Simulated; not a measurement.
# Se4SnCdCu2, r2SCAN: a self-consistent calculation at fixed positions

Program: an electronic-structure code (development build), plane waves with its own PAW datasets. The cell matches entry 1531985 of the Crystallography Open Database, at 0.996 times its volume per atom.

## Input

Lengths are in Å, energies in eV and positions fractional. Keys for the starting density, mixing and convergence are left out.

```yaml
crystal:
  lattice:
    - [0.0, 5.825881, 0.0]
    - [5.825881, 0.0, 0.0]
    - [2.912941, 2.912941, -5.694308]
  atoms:
    - { symbol: Se, position: [0.39975, 0.39975, 0.7247] }
    - { symbol: Se, position: [0.60025, 0.12445, 0.2753] }
    - { symbol: Se, position: [0.87555, 0.87555, 0.7247] }
    - { symbol: Se, position: [0.12445, 0.60025, 0.2753] }
    - { symbol: Sn, position: [0.5, 0.5, 0.0] }
    - { symbol: Cd, position: [0.0, 0.0, 0.0] }
    - { symbol: Cu, position: [0.75, 0.25, 0.5] }
    - { symbol: Cu, position: [0.25, 0.75, 0.5] }
kpoints:
  mp_grid: { grid: [4, 4, 3], shift: [0.0, 0.0, 0.5] }
magnetization:
  spin_polarized: false
scf:
  occupations: { method: fermi_dirac }
  lower_state_search: "off"
hamiltonian:
  pseudopotentials: { kind: paw }
  xc: r2scan
total_charge: -1
basis:
  ecutwfc: 500
```

## Result

- Free energy: -49475.2832 eV per cell, -6184.4104 eV per atom (its zero depends on the PAW datasets)
- Energy extrapolated to zero smearing: -49475.2437 eV per cell
- Valence electrons: 137
- k-points at the start of the run: 17
- Spin: not polarised

Electrons near each atom are the smooth valence density's integral over a sphere (radii in Å: Se 1.40, Sn 1.40, Cd 1.40, Cu 1.40). The spheres may overlap, only waves up to 11 Å⁻¹ are summed, and the values aren't ionic charges.

| Atom | Electrons |
|---|---|
| Se 1 | 15.25 |
| Se 2 | 15.25 |
| Se 3 | 15.25 |
| Se 4 | 15.25 |
| Sn 5 | 12.47 |
| Cd 6 | 18.74 |
| Cu 7 | 18.63 |
| Cu 8 | 18.63 |

Long-wave Fourier components of the smooth valence density, as its integral over the cell times exp(-iG·r), in electrons:

| h k l | d, Å | Re | Im |
|---|---|---|---|
| 0 0 1 | 5.694 | -14.8 | 0.00 |
| 0 1 0 | 5.187 | 3.20 | 0.00 |
| 0 1 1 | 5.187 | 3.20 | 0.00 |
| 1 0 0 | 5.187 | 3.20 | 0.00 |
| 1 0 1 | 5.187 | 3.20 | 0.00 |
| 1 1 1 | 4.120 | -6.45 | 0.00 |
| 1 -1 0 | 4.120 | -6.45 | 0.00 |
| 1 1 0 | 3.338 | 53.7 | 45.8 |
| 1 1 2 | 3.338 | 53.7 | -45.8 |
| 1 -1 1 | 3.338 | 53.7 | 45.8 |
| 1 -1 -1 | 3.338 | 53.7 | -45.8 |
| 0 1 2 | 3.181 | 8.40 | 0.00 |
| 0 1 -1 | 3.181 | 8.40 | 0.00 |
| 1 0 2 | 3.181 | 8.40 | 0.00 |

This state isn't known to be the ground state.
